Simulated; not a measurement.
# Cd2Au2S4Cs2, PBE with spin-orbit coupling: a self-consistent calculation at fixed positions

Program: an electronic-structure code (development build), plane waves with its own PAW datasets. The cell is strained, with displaced atoms. It was generated, and needn't be a real material.

## Input

Lengths are in Å, energies in eV and positions fractional. Keys for the starting density, mixing and convergence are left out.

```yaml
crystal:
  lattice:
    - [6.520106, -0.064258, 0.074884]
    - [3.328646, -6.956949, 0.145987]
    - [-0.068669, 0.093244, -6.014441]
  atoms:
    - { symbol: Cd, position: [0.756102, 0.994453, 0.494466] }
    - { symbol: Cd, position: [0.248232, 0.007132, 0.496379] }
    - { symbol: Au, position: [0.489084, 0.004596, 0.00518] }
    - { symbol: Au, position: [0.989511, 0.998809, 0.996947] }
    - { symbol: S, position: [0.601181, 0.779202, 0.702534] }
    - { symbol: S, position: [0.890808, 0.217647, 0.725245] }
    - { symbol: S, position: [0.407912, 0.213939, 0.28268] }
    - { symbol: S, position: [0.106243, 0.78806, 0.288096] }
    - { symbol: Cs, position: [0.243424, 0.511972, 0.767609] }
    - { symbol: Cs, position: [0.758382, 0.498006, 0.222709] }
kpoints:
  mp_grid: { grid: [3, 3, 3], shift: [0.5, 0.5, 0.5] }
magnetization:
  noncollinear: true
  spin_orbit: true
scf:
  occupations: { method: gaussian, width: 0.2047 }
hamiltonian:
  pseudopotentials: { kind: paw_fr }
  xc: pbe
basis:
  ecutwfc: 420
```

## Result

- Free energy: -57853.0889 eV per cell, -5785.3089 eV per atom (its zero depends on the PAW datasets)
- Energy extrapolated to zero smearing: -57853.0889 eV per cell
- Valence electrons: 120
- k-points at the start of the run: 14
- Spin: spinor wavefunctions, with every site's spin moment under 0.01 μB

Electrons near each atom are the smooth valence density's integral over a sphere (radii in Å: Cd 1.40, Au 1.40, S 1.32, Cs 1.40). The spheres may overlap, only waves up to 11 Å⁻¹ are summed, and the values aren't ionic charges.

| Atom | Electrons |
|---|---|
| Cd 1 | 18.81 |
| Cd 2 | 18.78 |
| Au 3 | 18.03 |
| Au 4 | 17.99 |
| S 5 | 5.38 |
| S 6 | 5.44 |
| S 7 | 5.54 |
| S 8 | 5.46 |
| Cs 9 | 6.69 |
| Cs 10 | 6.69 |

Long-wave Fourier components of the smooth valence density, as its integral over the cell times exp(-iG·r), in electrons:

| h k l | d, Å | Re | Im |
|---|---|---|---|
| 0 1 0 | 6.921 | 61.3 | -0.09 |
| 0 0 1 | 6.011 | -4.80 | -1.20 |
| 1 1 0 | 5.941 | -0.05 | 0.54 |
| 1 0 0 | 5.854 | 1.07 | 0.25 |
| 0 1 -1 | 4.609 | -4.37 | 0.65 |
| 0 1 1 | 4.471 | -5.17 | -2.35 |
| 1 1 -1 | 4.298 | -0.02 | -0.95 |
| 1 0 -1 | 4.209 | -0.74 | -0.67 |
| 1 0 1 | 4.179 | 0.15 | 1.09 |
| 1 1 1 | 4.156 | 1.41 | 1.40 |
| 1 2 0 | 3.801 | -1.43 | 1.17 |
| 1 -1 0 | 3.732 | 0.89 | -0.80 |
| 0 2 0 | 3.461 | 50.9 | -1.37 |
| 1 2 -1 | 3.270 | -16.1 | 0.96 |

This state isn't known to be the ground state.
